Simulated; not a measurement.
# Br4Cd2Bi, PBE: a self-consistent calculation at fixed positions

Program: an electronic-structure code (development build), plane waves with its own PAW datasets. The cell is a crystal's, with a point defect. It was generated, and needn't be a real material.

## Input

Lengths are in Å, energies in eV and positions fractional. Keys for the starting density, mixing and convergence are left out.

```yaml
crystal:
  lattice:
    - [2.066529, 3.695129, -0.123385]
    - [-2.091372, 3.709472, 0.115101]
    - [-0.751725, -0.015077, 13.125104]
  atoms:
    - { symbol: Br, position: [0.346938, 0.326333, 0.999484] }
    - { symbol: Br, position: [0.669134, 0.655314, 0.497684] }
    - { symbol: Cd, position: [0.324131, 0.340534, 0.375383] }
    - { symbol: Cd, position: [0.66593, 0.66685, 0.874331] }
    - { symbol: Br, position: [0.993694, 0.99371, 0.248992] }
    - { symbol: Br, position: [0.999625, 0.992404, 0.748618] }
    - { symbol: Bi, position: [0.768242, 0.592113, 0.125177] }
kpoints:
  mp_grid: { grid: [5, 5, 2], shift: [0.0, 0.5, 0.5] }
magnetization:
  spin_polarized: false
scf:
  occupations: { method: fermi_dirac }
  lower_state_search: "off"
hamiltonian:
  pseudopotentials: { kind: paw }
  xc: pbe
basis:
  ecutwfc: 420
```

## Result

- Free energy: -40039.2307 eV per cell, -5719.8901 eV per atom (its zero depends on the PAW datasets)
- Energy extrapolated to zero smearing: -40039.1775 eV per cell
- Valence electrons: 83
- k-points at the start of the run: 25
- Spin: not polarised

Electrons near each atom are the smooth valence density's integral over a sphere (radii in Å: Br 1.40, Cd 1.40, Bi 1.40). The spheres may overlap, only waves up to 11 Å⁻¹ are summed, and the values aren't ionic charges.

| Atom | Electrons |
|---|---|
| Br 1 | 6.13 |
| Br 2 | 6.01 |
| Cd 3 | 18.59 |
| Cd 4 | 18.58 |
| Br 5 | 6.16 |
| Br 6 | 6.01 |
| Bi 7 | 12.84 |

Long-wave Fourier components of the smooth valence density, as its integral over the cell times exp(-iG·r), in electrons:

| h k l | d, Å | Re | Im |
|---|---|---|---|
| 0 0 1 | 13.060 | 9.97 | -10.1 |
| 0 0 2 | 6.530 | -0.09 | 23.4 |
| 0 0 3 | 4.354 | -7.75 | -7.93 |
| 1 1 0 | 3.702 | -17.1 | -7.06 |
| 0 1 0 | 3.623 | -19.7 | 5.70 |
| 1 0 0 | 3.601 | -9.64 | 9.18 |
| 0 1 1 | 3.583 | -19.0 | 21.2 |
| 1 0 -1 | 3.565 | 11.7 | 19.9 |
| 1 1 -1 | 3.565 | -17.1 | -21.0 |
| 1 1 1 | 3.559 | 9.12 | -12.1 |
| 0 1 -1 | 3.405 | 9.59 | 9.23 |
| 1 0 1 | 3.385 | -11.7 | 17.1 |
| 0 1 2 | 3.309 | -5.71 | -8.27 |
| 1 0 -2 | 3.297 | -19.0 | 14.7 |

This state isn't known to be the ground state.
